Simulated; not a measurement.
# K2CsF6V, a composed functional: a self-consistent calculation at fixed positions

Program: an electronic-structure code (development build), plane waves with its own PAW datasets. The cell is a known structure type with other elements put in, at an estimated volume. It was generated, and needn't be a real material.

## Input

Lengths are in Å, energies in eV and positions fractional. Keys for the starting density, mixing and convergence are left out.

```yaml
crystal:
  lattice:
    - [0.0, 4.454129, 4.454129]
    - [4.454129, 0.0, 4.454129]
    - [4.454129, 4.454129, 0.0]
  atoms:
    - { symbol: K, position: [0.25, 0.25, 0.25] }
    - { symbol: K, position: [0.75, 0.75, 0.75] }
    - { symbol: Cs, position: [0.5, 0.5, 0.5] }
    - { symbol: F, position: [0.78, 0.22, 0.22] }
    - { symbol: F, position: [0.22, 0.78, 0.22] }
    - { symbol: F, position: [0.22, 0.78, 0.78] }
    - { symbol: F, position: [0.78, 0.22, 0.78] }
    - { symbol: F, position: [0.22, 0.22, 0.78] }
    - { symbol: F, position: [0.78, 0.78, 0.22] }
    - { symbol: V, position: [0.0, 0.0, 0.0] }
kpoints:
  mp_grid: { grid: [4, 4, 4], shift: [0.0, 0.0, 0.0] }
magnetization:
  spin_polarized: false
scf:
  occupations: { method: gaussian, width: 0.0253 }
  lower_state_search: "off"
hamiltonian:
  pseudopotentials: { kind: paw }
  xc:
    exchange: { pbe: { weight: 1.0, kappa: 1.094, mu: 0.1622 } }
    correlation: pbe
basis:
  ecutwfc: 420
```

## Result

- Free energy: -16392.3519 eV per cell, -1639.2352 eV per atom (its zero depends on the PAW datasets)
- Energy extrapolated to zero smearing: -16392.3439 eV per cell
- Valence electrons: 82
- k-points at the start of the run: 8
- Spin: not polarised

Electrons near each atom are the smooth valence density's integral over a sphere (radii in Å: K 1.40, Cs 1.40, F 0.96, V 1.40). The spheres may overlap, only waves up to 11 Å⁻¹ are summed, and the values aren't ionic charges.

| Atom | Electrons |
|---|---|
| K 1 | 7.78 |
| K 2 | 7.78 |
| Cs 3 | 6.90 |
| F 4 | 6.72 |
| F 5 | 6.72 |
| F 6 | 6.72 |
| F 7 | 6.72 |
| F 8 | 6.72 |
| F 9 | 6.72 |
| V 10 | 12.88 |

Long-wave Fourier components of the smooth valence density, as its integral over the cell times exp(-iG·r), in electrons:

| h k l | d, Å | Re | Im |
|---|---|---|---|
| 0 0 1 | 5.143 | 12.0 | 0.00 |
| 0 1 0 | 5.143 | 12.0 | 0.00 |
| 1 0 0 | 5.143 | 12.0 | 0.00 |
| 1 1 1 | 5.143 | 12.0 | 0.00 |
| 0 1 1 | 4.454 | 16.1 | 0.00 |
| 1 0 1 | 4.454 | 16.1 | 0.00 |
| 1 1 0 | 4.454 | 16.1 | 0.00 |
| 1 2 1 | 3.150 | 12.6 | 0.00 |
| 2 1 1 | 3.150 | 12.6 | 0.00 |
| 0 1 -1 | 3.150 | 12.6 | 0.00 |
| 1 0 -1 | 3.150 | 12.6 | 0.00 |
| 1 1 2 | 3.150 | 12.6 | 0.00 |
| 1 -1 0 | 3.150 | 12.6 | 0.00 |
| 0 1 2 | 2.686 | 3.58 | 0.00 |

This state isn't known to be the ground state.
